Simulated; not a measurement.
# K3F6Rh, PBE: a self-consistent calculation at fixed positions

Program: an electronic-structure code (development build), plane waves with its own PAW datasets. The cell is a known structure type with other elements put in, then strained and with its atoms displaced. It was generated, and needn't be a real material.

## Input

Lengths are in Å, energies in eV and positions fractional. Keys for the starting density, mixing and convergence are left out.

```yaml
crystal:
  lattice:
    - [0.065149, 4.365173, 4.16478]
    - [4.373506, 0.052552, 4.177377]
    - [4.418154, 4.422418, 0.007904]
  atoms:
    - { symbol: K, position: [0.452954, 0.510515, 0.522343] }
    - { symbol: F, position: [0.792208, 0.209995, 0.262151] }
    - { symbol: F, position: [0.240743, 0.724211, 0.221359] }
    - { symbol: F, position: [0.261017, 0.78575, 0.741287] }
    - { symbol: F, position: [0.774218, 0.242637, 0.755744] }
    - { symbol: F, position: [0.261155, 0.19825, 0.762569] }
    - { symbol: F, position: [0.7618, 0.766339, 0.233199] }
    - { symbol: Rh, position: [0.978121, 0.029355, 0.037262] }
    - { symbol: K, position: [0.229202, 0.287248, 0.256829] }
    - { symbol: K, position: [0.751407, 0.746305, 0.772812] }
kpoints:
  mp_grid: { grid: [4, 4, 4], shift: [0.5, 0.0, 0.5] }
magnetization:
  spin_polarized: false
scf:
  occupations: { method: fermi_dirac }
  lower_state_search: "off"
hamiltonian:
  pseudopotentials: { kind: paw }
  xc: pbe
basis:
  ecutwfc: 420
```

## Result

- Free energy: -15870.6981 eV per cell, -1587.0698 eV per atom (its zero depends on the PAW datasets)
- Energy extrapolated to zero smearing: -15870.6965 eV per cell
- Valence electrons: 86
- k-points at the start of the run: 32
- Spin: not polarised

Electrons near each atom are the smooth valence density's integral over a sphere (radii in Å: K 1.40, F 0.96, Rh 1.40). The spheres may overlap, only waves up to 11 Å⁻¹ are summed, and the values aren't ionic charges.

| Atom | Electrons |
|---|---|
| K 1 | 8.20 |
| F 2 | 6.81 |
| F 3 | 6.71 |
| F 4 | 6.67 |
| F 5 | 6.66 |
| F 6 | 6.75 |
| F 7 | 6.69 |
| Rh 8 | 16.70 |
| K 9 | 7.82 |
| K 10 | 7.80 |

Long-wave Fourier components of the smooth valence density, as its integral over the cell times exp(-iG·r), in electrons:

| h k l | d, Å | Re | Im |
|---|---|---|---|
| 1 1 1 | 5.007 | 12.5 | -3.94 |
| 0 0 1 | 4.995 | 8.96 | -2.07 |
| 0 1 0 | 4.930 | 9.91 | -1.52 |
| 1 0 0 | 4.910 | 10.6 | -0.41 |
| 1 0 1 | 4.367 | 19.2 | -3.09 |
| 0 1 1 | 4.362 | 18.1 | -0.39 |
| 1 1 0 | 4.167 | 18.9 | -0.28 |
| 1 1 2 | 3.126 | 14.8 | -7.42 |
| 1 -1 0 | 3.048 | 14.2 | 8.49 |
| 1 2 1 | 3.021 | 13.8 | -4.75 |
| 0 1 -1 | 3.016 | 14.7 | -0.37 |
| 2 1 1 | 3.013 | 14.5 | -4.58 |
| 1 0 -1 | 3.006 | 13.6 | 8.94 |
| 1 2 2 | 2.641 | 6.06 | -3.24 |

This state isn't known to be the ground state.
